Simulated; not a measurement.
# SnLiPd2, RPBE: a self-consistent calculation at fixed positions

Program: an electronic-structure code (development build), plane waves with its own PAW datasets. The cell matches entry 1538716 of the Crystallography Open Database, at 0.975 times its volume per atom.

## Input

Lengths are in Å, energies in eV and positions fractional. Keys for the starting density, mixing and convergence are left out.

```yaml
crystal:
  lattice:
    - [0.0, 3.1060725, 3.1060725]
    - [3.1060725, 0.0, 3.1060725]
    - [3.1060725, 3.1060725, 0.0]
  atoms:
    - { symbol: Sn, position: [0.0, 0.0, 0.0] }
    - { symbol: Li, position: [0.5, 0.5, 0.5] }
    - { symbol: Pd, position: [0.25, 0.25, 0.25] }
    - { symbol: Pd, position: [0.75, 0.75, 0.75] }
kpoints:
  mp_grid: { grid: [5, 5, 5], shift: [0.0, 0.0, 0.0] }
magnetization:
  spin_polarized: false
scf:
  occupations: { method: fermi_dirac }
  lower_state_search: "off"
hamiltonian:
  pseudopotentials: { kind: paw }
  xc: rpbe
basis:
  ecutwfc: 420
```

## Result

- Free energy: -20201.7080 eV per cell, -5050.4270 eV per atom (its zero depends on the PAW datasets)
- Energy extrapolated to zero smearing: -20201.6812 eV per cell
- Valence electrons: 53
- k-points at the start of the run: 10
- Spin: not polarised

Electrons near each atom are the smooth valence density's integral over a sphere (radii in Å: Sn 1.40, Li 1.40, Pd 1.40). The spheres may overlap, only waves up to 11 Å⁻¹ are summed, and the values aren't ionic charges.

| Atom | Electrons |
|---|---|
| Sn 1 | 12.52 |
| Li 2 | 3.10 |
| Pd 3 | 17.40 |
| Pd 4 | 17.40 |

Long-wave Fourier components of the smooth valence density, as its integral over the cell times exp(-iG·r), in electrons:

| h k l | d, Å | Re | Im |
|---|---|---|---|
| 1 1 1 | 3.587 | 7.25 | 0.00 |
| 0 0 1 | 3.587 | 7.25 | 0.00 |
| 0 1 0 | 3.587 | 7.25 | 0.00 |
| 1 0 0 | 3.587 | 7.25 | 0.00 |
| 0 1 1 | 3.106 | -13.7 | 0.00 |
| 1 0 1 | 3.106 | -13.7 | 0.00 |
| 1 1 0 | 3.106 | -13.7 | 0.00 |
| 1 1 2 | 2.196 | 24.3 | 0.00 |
| 1 -1 0 | 2.196 | 24.3 | 0.00 |
| 0 1 -1 | 2.196 | 24.3 | 0.00 |
| 1 0 -1 | 2.196 | 24.3 | 0.00 |
| 1 2 1 | 2.196 | 24.3 | 0.00 |
| 2 1 1 | 2.196 | 24.3 | 0.00 |
| 0 2 1 | 1.873 | 3.31 | 0.00 |

This state isn't known to be the ground state.
